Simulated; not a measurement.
# F3KMn, r2SCAN +U: a self-consistent calculation at fixed positions

Program: an electronic-structure code (development build), plane waves with its own PAW datasets. The cell is strained, with displaced atoms. It was generated, and needn't be a real material.

## Input

Lengths are in Å, energies in eV and positions fractional. Keys for the starting density, mixing and convergence are left out.

```yaml
crystal:
  lattice:
    - [4.160747, -0.036964, 0.15268]
    - [-0.036964, 4.125152, 0.02755]
    - [0.15268, 0.02755, 4.132739]
  atoms:
    - { symbol: F, position: [0.48586, 0.003195, 0.040242] }
    - { symbol: F, position: [0.019564, 0.49192, 0.97878] }
    - { symbol: F, position: [0.999376, 0.059823, 0.515523] }
    - { symbol: K, position: [0.538514, 0.540981, 0.580391] }
    - { symbol: Mn, position: [0.025234, 0.020916, 0.986539] }
kpoints:
  mp_grid: { grid: [4, 5, 5], shift: [0.0, 0.5, 0.0] }
magnetization:
  spin_polarized: false
scf:
  occupations: { method: fermi_dirac }
  lower_state_search: "off"
hamiltonian:
  pseudopotentials: { kind: paw }
  xc: r2scan
  hubbard:
    projectors: all-electron-ortho-atomic
    sites: [{ species: Mn, l: d, u_eff: 5.96 }]
basis:
  ecutwfc: 500
```

## Result

- Free energy: -7875.4102 eV per cell, -1575.0820 eV per atom (its zero depends on the PAW datasets)
- Energy extrapolated to zero smearing: -7875.3545 eV per cell
- Valence electrons: 45
- k-points at the start of the run: 51
- Spin: not polarised

Electrons near each atom are the smooth valence density's integral over a sphere (radii in Å: F 0.96, K 1.40, Mn 1.40). The spheres may overlap, only waves up to 11 Å⁻¹ are summed, and the values aren't ionic charges.

| Atom | Electrons |
|---|---|
| F 1 | 6.75 |
| F 2 | 6.77 |
| F 3 | 6.75 |
| K 4 | 7.84 |
| Mn 5 | 14.51 |

Eigenvalues of the Hubbard occupation matrices (for one spin):

- Mn 5 3d: 0.08 0.08 0.54 1.00 1.00

Long-wave Fourier components of the smooth valence density, as its integral over the cell times exp(-iG·r), in electrons:

| h k l | d, Å | Re | Im |
|---|---|---|---|
| 1 0 0 | 4.152 | 11.9 | -1.67 |
| 0 1 0 | 4.124 | 11.5 | -2.69 |
| 0 0 1 | 4.124 | 12.4 | 3.97 |
| 1 0 1 | 3.040 | 8.66 | -2.76 |
| 1 -1 0 | 2.954 | 9.45 | 2.18 |
| 0 1 1 | 2.937 | 8.74 | -3.87 |
| 1 1 0 | 2.899 | 8.16 | -7.20 |
| 0 1 -1 | 2.896 | 9.27 | 2.21 |
| 1 0 -1 | 2.824 | 9.03 | -4.88 |
| 1 -1 1 | 2.451 | -8.81 | 1.98 |
| 1 1 1 | 2.444 | -7.22 | 4.34 |
| 1 -1 -1 | 2.355 | -7.64 | -5.31 |
| 1 1 -1 | 2.306 | -9.03 | -2.49 |
| 2 0 0 | 2.076 | 22.5 | -4.13 |

This state isn't known to be the ground state.
